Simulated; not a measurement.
# Pd2BaC2, r2SCAN0: a self-consistent calculation at fixed positions

Program: an electronic-structure code (development build), plane waves with its own PAW datasets. The cell is a known structure type with other elements put in, at an estimated volume. It was generated, and needn't be a real material.

## Input

Lengths are in Å, energies in eV and positions fractional. Keys for the starting density, mixing and convergence are left out.

```yaml
crystal:
  lattice:
    - [0.0, 3.917207, 0.0]
    - [3.917207, 0.0, 0.0]
    - [1.958603, 1.958603, -5.628171]
  atoms:
    - { symbol: Pd, position: [0.75, 0.25, 0.5] }
    - { symbol: Pd, position: [0.25, 0.75, 0.5] }
    - { symbol: Ba, position: [0.0, 0.0, 0.0] }
    - { symbol: C, position: [0.319, 0.319, 0.362] }
    - { symbol: C, position: [0.681, 0.681, 0.638] }
kpoints:
  mp_grid: { grid: [3, 3, 2], shift: [0, 0, 0] }
magnetization:
  spin_polarized: false
scf:
  occupations: { method: fermi_dirac, width: 0.0593 }
hamiltonian:
  pseudopotentials: { kind: paw }
  xc: r2scan0
basis:
  ecutwfc: 500
```

## Result

The hybrid ran on the mesh above. Its free energy and density were then corrected to a 5×5×3 mesh, by adding the change that an r2SCAN run showed between the two meshes.

- Free energy: -20433.5434 eV per cell, -4086.7087 eV per atom (its zero depends on the PAW datasets)
- Valence electrons: 54
- k-points at the start of the run: 8
- Spin: not polarised

Electrons near each atom are the smooth valence density's integral over a sphere (radii in Å: Pd 1.40, Ba 1.40, C 1.06). The spheres may overlap, only waves up to 11 Å⁻¹ are summed, and the values aren't ionic charges.

| Atom | Electrons |
|---|---|
| Pd 1 | 17.83 |
| Pd 2 | 17.83 |
| Ba 3 | 7.34 |
| C 4 | 3.65 |
| C 5 | 3.65 |

Long-wave Fourier components of the smooth valence density, as its integral over the cell times exp(-iG·r), in electrons:

| h k l | d, Å | Re | Im |
|---|---|---|---|
| 0 0 1 | 5.628 | -29.0 | 0.00 |
| 0 1 0 | 3.700 | 2.21 | 0.00 |
| 0 1 1 | 3.700 | 2.21 | 0.00 |
| 1 0 0 | 3.700 | 2.21 | 0.00 |
| 1 0 1 | 3.700 | 2.21 | 0.00 |
| 0 0 2 | 2.814 | 23.9 | 0.00 |
| 1 1 1 | 2.770 | -14.5 | 0.00 |
| 1 -1 0 | 2.770 | -14.6 | 0.00 |
| 0 1 2 | 2.710 | 6.59 | 0.00 |
| 0 1 -1 | 2.710 | 6.59 | 0.00 |
| 1 0 2 | 2.710 | 6.59 | 0.00 |
| 1 0 -1 | 2.710 | 6.59 | 0.00 |
| 1 1 0 | 2.485 | 19.7 | 0.00 |
| 1 1 2 | 2.485 | 19.7 | 0.00 |

This state isn't known to be the ground state.
